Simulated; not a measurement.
# Ca8Si8Mg8, BLYP: a self-consistent calculation at fixed positions

Program: an electronic-structure code (development build), plane waves with its own PAW datasets. The cell is a slab in vacuum. It was generated, and needn't be a real material.

## Input

Lengths are in Å, energies in eV and positions fractional. Keys for the starting density, mixing and convergence are left out.

```yaml
crystal:
  lattice:
    - [9.467869, 0.0, 0.0]
    - [-2.16311, -8.186204, 0.0]
    - [0.0, 0.0, 14.201414]
  atoms:
    - { symbol: Ca, position: [0.722247, 0.956883, 0.056278] }
    - { symbol: Ca, position: [0.860663, 0.699165, 0.306832] }
    - { symbol: Ca, position: [0.283827, 0.294848, 0.17651] }
    - { symbol: Ca, position: [0.441469, 0.062863, 0.420675] }
    - { symbol: Ca, position: [0.916916, 0.376845, 0.135152] }
    - { symbol: Ca, position: [0.065286, 0.103468, 0.393065] }
    - { symbol: Ca, position: [0.306886, 0.966754, 0.009892] }
    - { symbol: Ca, position: [0.477122, 0.71646, 0.271062] }
    - { symbol: Si, position: [0.523897, 0.083711, 0.192532] }
    - { symbol: Si, position: [0.653488, 0.802144, 0.441679] }
    - { symbol: Si, position: [0.993398, 0.032106, 0.177176] }
    - { symbol: Si, position: [0.156296, 0.78324, 0.441658] }
    - { symbol: Si, position: [0.195243, 0.625575, 0.134924] }
    - { symbol: Si, position: [0.343305, 0.368533, 0.394686] }
    - { symbol: Si, position: [0.693947, 0.612986, 0.128843] }
    - { symbol: Si, position: [0.855979, 0.352378, 0.3734] }
    - { symbol: Mg, position: [0.199589, 0.883032, 0.239847] }
    - { symbol: Mg, position: [0.357631, 0.639617, 0.488734] }
    - { symbol: Mg, position: [0.590577, 0.309225, 0.03511] }
    - { symbol: Mg, position: [0.739276, 0.058558, 0.302396] }
    - { symbol: Mg, position: [0.459929, 0.622119, 0.023622] }
    - { symbol: Mg, position: [0.597116, 0.366183, 0.272361] }
    - { symbol: Mg, position: [0.97863, 0.780045, 0.073837] }
    - { symbol: Mg, position: [0.140976, 0.515229, 0.323408] }
kpoints:
  mp_grid: { grid: [2, 3, 1], shift: [0.5, 0.5, 0.0] }
magnetization:
  spin_polarized: false
scf:
  occupations: { method: fermi_dirac }
  lower_state_search: "off"
hamiltonian:
  pseudopotentials: { kind: paw }
  xc: blyp
basis:
  ecutwfc: 420
```

## Result

- Free energy: -35112.5930 eV per cell, -1463.0247 eV per atom (its zero depends on the PAW datasets)
- Energy extrapolated to zero smearing: -35112.3011 eV per cell
- Valence electrons: 192
- k-points at the start of the run: 3
- Spin: not polarised

Electrons near each atom are the smooth valence density's integral over a sphere (radii in Å: Ca 1.40, Si 1.40, Mg 1.40). The spheres may overlap, only waves up to 11 Å⁻¹ are summed, and the values aren't ionic charges.

| Atom | Electrons |
|---|---|
| Ca 1 | 8.44 |
| Ca 2 | 8.47 |
| Ca 3 | 8.44 |
| Ca 4 | 8.39 |
| Ca 5 | 8.42 |
| Ca 6 | 8.41 |
| Ca 7 | 8.34 |
| Ca 8 | 8.48 |
| Si 9 | 3.24 |
| Si 10 | 2.97 |
| Si 11 | 3.23 |
| Si 12 | 3.08 |
| Si 13 | 3.21 |
| Si 14 | 3.18 |
| Si 15 | 3.22 |
| Si 16 | 3.04 |
| Mg 17 | 8.99 |
| Mg 18 | 8.91 |
| Mg 19 | 8.86 |
| Mg 20 | 9.00 |
| Mg 21 | 8.83 |
| Mg 22 | 8.98 |
| Mg 23 | 8.98 |
| Mg 24 | 8.99 |

Long-wave Fourier components of the smooth valence density, as its integral over the cell times exp(-iG·r), in electrons:

| h k l | d, Å | Re | Im |
|---|---|---|---|
| 0 0 1 | 14.201 | 13.8 | -116 |
| 1 0 0 | 9.154 | -15.1 | -9.38 |
| 0 1 0 | 8.186 | 3.47 | 12.5 |
| 1 0 1 | 7.694 | -4.12 | 10.8 |
| 1 0 -1 | 7.694 | -3.28 | 14.8 |
| 0 0 2 | 7.101 | 1.85 | 2.40 |
| 0 1 1 | 7.092 | 1.66 | 0.57 |
| 0 1 -1 | 7.092 | -0.15 | -0.15 |
| 1 -1 0 | 7.064 | -5.47 | -1.89 |
| 1 -1 1 | 6.325 | 0.24 | -13.0 |
| 1 -1 -1 | 6.325 | 6.18 | -18.4 |
| 1 0 2 | 5.611 | -10.9 | -10.0 |
| 1 0 -2 | 5.611 | -21.5 | -4.31 |
| 1 1 0 | 5.449 | 15.7 | 8.69 |

This state isn't known to be the ground state.
